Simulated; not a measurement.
# F6YCs2Ce, PBE: a self-consistent calculation at fixed positions

Program: an electronic-structure code (development build), plane waves with its own PAW datasets. The cell is a known structure type with other elements put in, then strained and with its atoms displaced. It was generated, and needn't be a real material.

## Input

Lengths are in Å, energies in eV and positions fractional. Keys for the starting density, mixing and convergence are left out.

```yaml
crystal:
  lattice:
    - [-0.039036, 4.603724, 4.454148]
    - [4.649251, -0.017885, 4.432997]
    - [4.696719, 4.630041, -0.065353]
  atoms:
    - { symbol: F, position: [0.784866, 0.229205, 0.230902] }
    - { symbol: F, position: [0.226582, 0.763605, 0.255687] }
    - { symbol: F, position: [0.273935, 0.731641, 0.774469] }
    - { symbol: F, position: [0.72992, 0.249312, 0.811672] }
    - { symbol: F, position: [0.271947, 0.199611, 0.780945] }
    - { symbol: F, position: [0.777501, 0.769038, 0.253258] }
    - { symbol: "Y", position: [0.991586, 0.981439, 0.052656] }
    - { symbol: Cs, position: [0.231458, 0.197839, 0.284091] }
    - { symbol: Cs, position: [0.741075, 0.792657, 0.753985] }
    - { symbol: Ce, position: [0.490482, 0.514372, 0.515533] }
kpoints:
  mp_grid: { grid: [4, 4, 4], shift: [0.5, 0.5, 0.0] }
magnetization:
  spin_polarized: false
scf:
  occupations: { method: fermi_dirac }
  lower_state_search: "off"
hamiltonian:
  pseudopotentials: { kind: paw }
  xc: pbe
basis:
  ecutwfc: 420
```

## Result

- Free energy: -26627.6481 eV per cell, -2662.7648 eV per atom (its zero depends on the PAW datasets)
- Energy extrapolated to zero smearing: -26627.3465 eV per cell
- Valence electrons: 83
- k-points at the start of the run: 32
- Spin: not polarised

Electrons near each atom are the smooth valence density's integral over a sphere (radii in Å: F 0.96, Y 1.40, Cs 1.40, Ce 1.40). The spheres may overlap, only waves up to 11 Å⁻¹ are summed, and the values aren't ionic charges.

| Atom | Electrons |
|---|---|
| F 1 | 6.75 |
| F 2 | 6.77 |
| F 3 | 6.72 |
| F 4 | 6.70 |
| F 5 | 6.72 |
| F 6 | 6.80 |
| Y 7 | 9.52 |
| Cs 8 | 6.73 |
| Cs 9 | 6.72 |
| Ce 10 | 9.50 |

Long-wave Fourier components of the smooth valence density, as its integral over the cell times exp(-iG·r), in electrons:

| h k l | d, Å | Re | Im |
|---|---|---|---|
| 0 0 1 | 5.361 | 3.27 | -2.31 |
| 1 0 0 | 5.319 | 0.85 | -0.12 |
| 0 1 0 | 5.287 | 6.72 | 2.03 |
| 1 1 1 | 5.258 | 2.00 | -0.85 |
| 0 1 1 | 4.692 | 16.9 | -6.76 |
| 1 0 1 | 4.626 | 16.4 | -6.90 |
| 1 1 0 | 4.476 | 18.0 | 0.94 |
| 1 1 2 | 3.297 | 7.08 | -3.31 |
| 1 -1 0 | 3.291 | 6.58 | -0.56 |
| 1 0 -1 | 3.269 | 5.63 | 10.7 |
| 0 1 -1 | 3.232 | 6.34 | 0.89 |
| 1 2 1 | 3.208 | 5.95 | -2.83 |
| 2 1 1 | 3.201 | 6.42 | -0.11 |
| 0 1 2 | 2.832 | -1.01 | -2.93 |

This state isn't known to be the ground state.
